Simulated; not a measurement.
# Ta3C2, r2SCANh: a self-consistent calculation at fixed positions

Program: an electronic-structure code (development build), plane waves with its own PAW datasets. The cell is a crystal's, with a point defect. It was generated, and needn't be a real material.

## Input

Lengths are in Å, energies in eV and positions fractional. Keys for the starting density, mixing and convergence are left out.

```yaml
crystal:
  lattice:
    - [4.689338, 2.708597, 0.021893]
    - [-1.566995, 2.715322, -0.012533]
    - [0.027412, -0.00722, 4.976461]
  atoms:
    - { symbol: Ta, position: [0.595977, 0.985529, 0.245402] }
    - { symbol: Ta, position: [0.311818, 0.036553, 0.714342] }
    - { symbol: Ta, position: [0.852849, 0.522815, 0.812427] }
    - { symbol: C, position: [0.067756, 0.927346, 0.037354] }
    - { symbol: C, position: [0.465084, 0.496766, 0.98884] }
kpoints:
  mp_grid: { grid: [2, 4, 3], shift: [0, 0, 0] }
magnetization:
  spin_polarized: false
scf:
  occupations: { method: fermi_dirac }
hamiltonian:
  pseudopotentials: { kind: paw }
  xc: r2scanh
basis:
  ecutwfc: 500
```

## Result

The hybrid ran on the mesh above. Its free energy and density were then corrected to a 4×6×4 mesh, by adding the change that an r2SCAN run showed between the two meshes.

- Free energy: -30327.0149 eV per cell, -6065.4030 eV per atom (its zero depends on the PAW datasets)
- Valence electrons: 47
- k-points at the start of the run: 14
- Spin: not polarised

Electrons near each atom are the smooth valence density's integral over a sphere (radii in Å: Ta 1.40, C 1.06). The spheres may overlap, only waves up to 11 Å⁻¹ are summed, and the values aren't ionic charges.

| Atom | Electrons |
|---|---|
| Ta 1 | 11.19 |
| Ta 2 | 11.32 |
| Ta 3 | 11.24 |
| C 4 | 3.66 |
| C 5 | 3.96 |

Long-wave Fourier components of the smooth valence density, as its integral over the cell times exp(-iG·r), in electrons:

| h k l | d, Å | Re | Im |
|---|---|---|---|
| 1 0 0 | 5.415 | -6.36 | 2.33 |
| 0 0 1 | 4.976 | 8.42 | 8.33 |
| 1 0 1 | 3.679 | 7.69 | 9.72 |
| 1 0 -1 | 3.649 | -3.46 | -4.78 |
| 0 1 0 | 3.135 | 6.32 | 1.10 |
| 1 1 0 | 2.714 | -8.30 | -5.20 |
| 1 -1 0 | 2.713 | -4.65 | -8.09 |
| 2 0 0 | 2.708 | -0.12 | 3.33 |
| 0 1 -1 | 2.662 | -4.64 | 7.15 |
| 0 1 1 | 2.643 | -2.20 | -4.22 |
| 0 0 2 | 2.488 | -9.70 | 0.60 |
| 1 -1 1 | 2.393 | 13.1 | -0.90 |
| 2 0 1 | 2.386 | -9.37 | -6.08 |
| 1 1 -1 | 2.385 | -6.69 | 1.94 |

This state isn't known to be the ground state.
